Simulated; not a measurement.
# Zn7F16, PBE: a self-consistent calculation at fixed positions

Program: an electronic-structure code (development build), plane waves with its own PAW datasets. The cell is a crystal's, with a point defect. It was generated, and needn't be a real material.

## Input

Lengths are in Å, energies in eV and positions fractional. Keys for the starting density, mixing and convergence are left out.

```yaml
crystal:
  lattice:
    - [4.66320609, 4.66320609, 0.0]
    - [-4.66320609, 4.66320609, 0.0]
    - [0.0, 0.0, 6.15543204]
  atoms:
    - { symbol: Zn, position: [0.0, 0.0, 0.5] }
    - { symbol: Zn, position: [0.5, 0.5, 0.0] }
    - { symbol: Zn, position: [0.5, 0.5, 0.5] }
    - { symbol: Zn, position: [0.5, 0.0, 0.25] }
    - { symbol: Zn, position: [0.5, 0.0, 0.75] }
    - { symbol: Zn, position: [0.0, 0.5, 0.25] }
    - { symbol: Zn, position: [0.0, 0.5, 0.75] }
    - { symbol: F, position: [0.304, 0.0, 0.0], spin: 0.3333 }
    - { symbol: F, position: [0.304, 0.0, 0.5] }
    - { symbol: F, position: [0.804, 0.5, 0.0] }
    - { symbol: F, position: [0.804, 0.5, 0.5] }
    - { symbol: F, position: [0.696, 0.0, 0.0], spin: 0.3333 }
    - { symbol: F, position: [0.696, 0.0, 0.5] }
    - { symbol: F, position: [0.196, 0.5, 0.0] }
    - { symbol: F, position: [0.196, 0.5, 0.5] }
    - { symbol: F, position: [0.5, 0.696, 0.25] }
    - { symbol: F, position: [0.5, 0.696, 0.75] }
    - { symbol: F, position: [0.0, 0.196, 0.25], spin: 0.3333 }
    - { symbol: F, position: [0.0, 0.196, 0.75], spin: 0.3333 }
    - { symbol: F, position: [0.5, 0.304, 0.25] }
    - { symbol: F, position: [0.5, 0.304, 0.75] }
    - { symbol: F, position: [0.0, 0.804, 0.25], spin: 0.3333 }
    - { symbol: F, position: [0.0, 0.804, 0.75], spin: 0.3333 }
kpoints:
  mp_grid: { grid: [3, 3, 3], shift: [0.5, 0.5, 0.0] }
magnetization:
  spin_polarized: true
scf:
  occupations: { method: fermi_dirac, width: 0.0192 }
hamiltonian:
  pseudopotentials: { kind: paw }
  xc: pbe
basis:
  ecutwfc: 420
```

## Result

- Free energy: -36169.3224 eV per cell, -1572.5792 eV per atom (its zero depends on the PAW datasets)
- Energy extrapolated to zero smearing: -36169.3129 eV per cell
- Valence electrons: 196
- k-points at the start of the run: 8
- Spin: collinear
- Total spin moment of the cell: about 1.4 μB

Electrons near each atom are the smooth valence density's integral over a sphere (radii in Å: Zn 1.40, F 0.96). The spheres may overlap, only waves up to 11 Å⁻¹ are summed, and the values aren't ionic charges. The spin moments are the program's own, from other spheres that don't overlap.

| Atom | Electrons | Spin moment, μB |
|---|---|---|
| Zn 1 | 11.61 | 0.10 |
| Zn 2 | 11.68 | 0.02 |
| Zn 3 | 11.71 | 0.02 |
| Zn 4 | 11.67 | 0.08 |
| Zn 5 | 11.67 | 0.08 |
| Zn 6 | 11.66 | 0.03 |
| Zn 7 | 11.66 | 0.03 |
| F 8 | 6.61 | 0.22 |
| F 9 | 6.73 | 0.05 |
| F 10 | 6.73 | 0.01 |
| F 11 | 6.74 | 0.01 |
| F 12 | 6.61 | 0.22 |
| F 13 | 6.73 | 0.05 |
| F 14 | 6.73 | 0.01 |
| F 15 | 6.74 | 0.01 |
| F 16 | 6.74 | 0.02 |
| F 17 | 6.74 | 0.02 |
| F 18 | 6.64 | 0.09 |
| F 19 | 6.64 | 0.09 |
| F 20 | 6.74 | 0.02 |
| F 21 | 6.74 | 0.02 |
| F 22 | 6.64 | 0.09 |
| F 23 | 6.64 | 0.09 |

Long-wave Fourier components of the smooth valence density, as its integral over the cell times exp(-iG·r), in electrons:

| h k l | d, Å | Re | Im |
|---|---|---|---|
| 0 1 0 | 6.595 | -10.7 | 0.00 |
| 1 0 0 | 6.595 | -10.7 | 0.00 |
| 0 0 1 | 6.155 | -10.5 | 0.00 |
| 1 1 0 | 4.663 | -9.81 | 0.00 |
| 1 -1 0 | 4.663 | -9.81 | 0.00 |
| 0 1 1 | 4.500 | -9.66 | 0.00 |
| 0 1 -1 | 4.500 | -9.66 | 0.00 |
| 1 0 1 | 4.500 | -9.73 | 0.00 |
| 1 0 -1 | 4.500 | -9.73 | 0.00 |
| 1 1 1 | 3.717 | -9.08 | 0.00 |
| 1 1 -1 | 3.717 | -9.08 | 0.00 |
| 1 -1 1 | 3.717 | -9.08 | 0.00 |
| 1 -1 -1 | 3.717 | -9.08 | 0.00 |
| 0 2 0 | 3.297 | 70.8 | 0.00 |

This state isn't known to be the ground state.
